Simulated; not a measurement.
# La2Pd2O3Se2, a composed functional: a self-consistent calculation at fixed positions

Program: an electronic-structure code (development build), plane waves with its own PAW datasets. The cell is a known structure type with other elements put in, at an estimated volume. It was generated, and needn't be a real material.

## Input

Lengths are in Å, energies in eV and positions fractional. Keys for the starting density, mixing and convergence are left out.

```yaml
crystal:
  lattice:
    - [0.0, 4.176418, 0.0]
    - [4.176418, 0.0, 0.0]
    - [2.088209, 2.088209, -9.454179]
  atoms:
    - { symbol: La, position: [0.68311, 0.68311, 0.63378] }
    - { symbol: La, position: [0.31689, 0.31689, 0.36622] }
    - { symbol: Pd, position: [0.0, 0.5, 0.0] }
    - { symbol: Pd, position: [0.5, 0.0, 0.0] }
    - { symbol: O, position: [0.25, 0.75, 0.5] }
    - { symbol: O, position: [0.75, 0.25, 0.5] }
    - { symbol: O, position: [0.5, 0.5, 0.0] }
    - { symbol: Se, position: [0.09517, 0.09517, 0.80966] }
    - { symbol: Se, position: [0.90483, 0.90483, 0.19034] }
kpoints:
  mp_grid: { grid: [5, 5, 2], shift: [0.5, 0.5, 0.5] }
magnetization:
  spin_polarized: false
scf:
  occupations: { method: fermi_dirac }
  lower_state_search: "off"
hamiltonian:
  pseudopotentials: { kind: paw }
  xc: { exchange: { pbe: 0.36, slater: 0.64 }, correlation: pbesol }
basis:
  ecutwfc: 420
```

## Result

- Free energy: -38417.3640 eV per cell, -4268.5960 eV per atom (its zero depends on the PAW datasets)
- Energy extrapolated to zero smearing: -38417.2844 eV per cell
- Valence electrons: 108
- k-points at the start of the run: 15
- Spin: not polarised

Electrons near each atom are the smooth valence density's integral over a sphere (radii in Å: La 1.40, Pd 1.40, O 0.95, Se 1.40). The spheres may overlap, only waves up to 11 Å⁻¹ are summed, and the values aren't ionic charges.

| Atom | Electrons |
|---|---|
| La 1 | 8.17 |
| La 2 | 8.17 |
| Pd 3 | 17.31 |
| Pd 4 | 17.31 |
| O 5 | 5.61 |
| O 6 | 5.61 |
| O 7 | 5.58 |
| Se 8 | 14.97 |
| Se 9 | 14.97 |

Long-wave Fourier components of the smooth valence density, as its integral over the cell times exp(-iG·r), in electrons:

| h k l | d, Å | Re | Im |
|---|---|---|---|
| 0 0 1 | 9.454 | 26.6 | 0.00 |
| 0 0 2 | 4.727 | 24.7 | 0.00 |
| 0 1 0 | 4.078 | 11.1 | 0.00 |
| 0 1 1 | 4.078 | 11.1 | 0.00 |
| 1 0 0 | 4.078 | 11.1 | 0.00 |
| 1 0 1 | 4.078 | 11.1 | 0.00 |
| 0 1 2 | 3.482 | -0.51 | 0.00 |
| 0 1 -1 | 3.482 | -0.52 | 0.00 |
| 1 0 2 | 3.482 | -0.51 | 0.00 |
| 1 0 -1 | 3.482 | -0.52 | 0.00 |
| 0 0 3 | 3.151 | 5.93 | 0.00 |
| 1 1 1 | 2.953 | 1.71 | 0.00 |
| 1 -1 0 | 2.953 | 1.71 | 0.00 |
| 1 1 0 | 2.819 | -6.38 | 0.00 |

This state isn't known to be the ground state.
